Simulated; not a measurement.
# Yb2Si2O7, r2SCAN: a self-consistent calculation at fixed positions

Program: an electronic-structure code (development build), plane waves with its own PAW datasets. The cell is a known structure type with other elements put in, at an estimated volume. It was generated, and needn't be a real material.

## Input

Lengths are in Å, energies in eV and positions fractional. Keys for the starting density, mixing and convergence are left out.

```yaml
crystal:
  lattice:
    - [3.365779, 4.39503, 0.0]
    - [3.365779, -4.39503, 0.0]
    - [0.945744, 0.0, -4.534922]
  atoms:
    - { symbol: Yb, position: [0.69345, 0.30655, 0.5] }
    - { symbol: Yb, position: [0.30655, 0.69345, 0.5] }
    - { symbol: Si, position: [0.2186, 0.2186, 0.087] }
    - { symbol: Si, position: [0.7814, 0.7814, 0.913] }
    - { symbol: O, position: [0.3804, 0.3804, 0.787] }
    - { symbol: O, position: [0.6196, 0.6196, 0.213] }
    - { symbol: O, position: [0.0, 0.0, 0.0] }
    - { symbol: O, position: [0.3862, 0.0852, 0.2787] }
    - { symbol: O, position: [0.9148, 0.6138, 0.7213] }
    - { symbol: O, position: [0.6138, 0.9148, 0.7213] }
    - { symbol: O, position: [0.0852, 0.3862, 0.2787] }
kpoints:
  mp_grid: { grid: [4, 4, 4], shift: [0.5, 0.5, 0.5] }
magnetization:
  spin_polarized: false
scf:
  occupations: { method: cold, width: 0.0166 }
  lower_state_search: standard
hamiltonian:
  pseudopotentials: { kind: paw }
  xc: r2scan
basis:
  ecutwfc: 500
```

## Result

- Free energy: -32886.4423 eV per cell, -2989.6766 eV per atom (its zero depends on the PAW datasets)
- Energy extrapolated to zero smearing: -32886.4425 eV per cell
- Valence electrons: 98
- k-points at the start of the run: 20
- Spin: not polarised

Electrons near each atom are the smooth valence density's integral over a sphere (radii in Å: Yb 1.40, Si 1.40, O 0.95). The spheres may overlap, only waves up to 11 Å⁻¹ are summed, and the values aren't ionic charges.

| Atom | Electrons |
|---|---|
| Yb 1 | 22.17 |
| Yb 2 | 22.17 |
| Si 3 | 7.74 |
| Si 4 | 7.74 |
| O 5 | 5.95 |
| O 6 | 5.95 |
| O 7 | 6.05 |
| O 8 | 5.92 |
| O 9 | 5.92 |
| O 10 | 5.92 |
| O 11 | 5.92 |

Long-wave Fourier components of the smooth valence density, as its integral over the cell times exp(-iG·r), in electrons:

| h k l | d, Å | Re | Im |
|---|---|---|---|
| 0 1 0 | 5.273 | -14.8 | 0.00 |
| 1 0 0 | 5.273 | -14.8 | 0.00 |
| 0 0 1 | 4.535 | -31.8 | 0.00 |
| 1 -1 0 | 4.395 | -16.2 | 0.00 |
| 0 1 1 | 3.755 | 9.94 | 0.00 |
| 1 0 1 | 3.755 | 9.94 | 0.00 |
| 1 1 0 | 3.295 | 18.5 | 0.00 |
| 0 1 -1 | 3.190 | 20.7 | 0.00 |
| 1 0 -1 | 3.190 | 20.7 | 0.00 |
| 1 -1 1 | 3.156 | 35.2 | 0.00 |
| 1 -1 -1 | 3.156 | 35.2 | 0.00 |
| 1 1 1 | 2.969 | -38.3 | 0.00 |
| 1 -2 0 | 2.677 | 23.5 | 0.00 |
| 2 -1 0 | 2.677 | 23.5 | 0.00 |

This state isn't known to be the ground state.
